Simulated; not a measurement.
# RbO8AuSe2, a composed functional: a self-consistent calculation at fixed positions

Program: an electronic-structure code (development build), plane waves with its own PAW datasets. The cell is disordered. It was generated, and needn't be a real material.

## Input

Lengths are in Å, energies in eV and positions fractional. Keys for the starting density, mixing and convergence are left out.

```yaml
crystal:
  lattice:
    - [5.873618, 0.842406, -0.465515]
    - [-0.136218, 6.110824, -0.281744]
    - [-0.495773, -0.061844, 5.495552]
  atoms:
    - { symbol: Rb, position: [0.551921, 0.025411, 0.885912] }
    - { symbol: O, position: [0.292791, 0.494021, 0.909592] }
    - { symbol: O, position: [0.840694, 0.187497, 0.364411] }
    - { symbol: Au, position: [0.570788, 0.510645, 0.544222] }
    - { symbol: O, position: [0.995738, 0.110961, 0.703553] }
    - { symbol: O, position: [0.374893, 0.1889, 0.364179] }
    - { symbol: O, position: [0.220794, 0.813619, 0.472128] }
    - { symbol: O, position: [0.078175, 0.854443, 0.922978] }
    - { symbol: Se, position: [0.906624, 0.534056, 0.982915] }
    - { symbol: Se, position: [0.068274, 0.476701, 0.506591] }
    - { symbol: O, position: [0.893545, 0.808258, 0.31415] }
    - { symbol: O, position: [0.085085, 0.185599, 0.125475] }
kpoints:
  mp_grid: { grid: [3, 3, 4], shift: [0.0, 0.5, 0.5] }
magnetization:
  spin_polarized: false
scf:
  occupations: { method: fermi_dirac }
  lower_state_search: "off"
hamiltonian:
  pseudopotentials: { kind: paw }
  xc: { exchange: pbe, correlation: lyp }
basis:
  ecutwfc: 420
```

## Result

- Free energy: -31854.7758 eV per cell, -2654.5647 eV per atom (its zero depends on the PAW datasets)
- Energy extrapolated to zero smearing: -31854.5939 eV per cell
- Valence electrons: 108
- k-points at the start of the run: 18
- Spin: not polarised

Electrons near each atom are the smooth valence density's integral over a sphere (radii in Å: Rb 1.40, O 0.95, Au 1.40, Se 1.40). The spheres may overlap, only waves up to 11 Å⁻¹ are summed, and the values aren't ionic charges.

| Atom | Electrons |
|---|---|
| Rb 1 | 7.44 |
| O 2 | 5.28 |
| O 3 | 5.23 |
| Au 4 | 17.50 |
| O 5 | 5.19 |
| O 6 | 5.24 |
| O 7 | 5.21 |
| O 8 | 5.19 |
| Se 9 | 14.48 |
| Se 10 | 14.42 |
| O 11 | 5.23 |
| O 12 | 5.18 |

Long-wave Fourier components of the smooth valence density, as its integral over the cell times exp(-iG·r), in electrons:

| h k l | d, Å | Re | Im |
|---|---|---|---|
| 0 1 0 | 6.069 | -24.6 | -3.48 |
| 1 0 0 | 5.828 | 20.8 | -0.75 |
| 0 0 1 | 5.436 | -13.4 | 3.59 |
| 1 1 0 | 4.469 | -3.56 | -1.74 |
| 1 0 -1 | 4.344 | 9.26 | 8.37 |
| 0 1 -1 | 4.122 | 15.5 | 9.65 |
| 0 1 1 | 3.980 | 7.84 | -2.39 |
| 1 -1 0 | 3.980 | -2.02 | -6.27 |
| 1 1 -1 | 3.740 | -17.0 | -3.07 |
| 1 0 1 | 3.687 | 10.4 | -2.61 |
| 1 -1 -1 | 3.356 | -4.19 | -3.03 |
| 1 1 1 | 3.222 | -12.4 | 7.36 |
| 1 -1 1 | 3.084 | -9.06 | -5.89 |
| 0 2 0 | 3.034 | 24.4 | -7.13 |

This state isn't known to be the ground state.
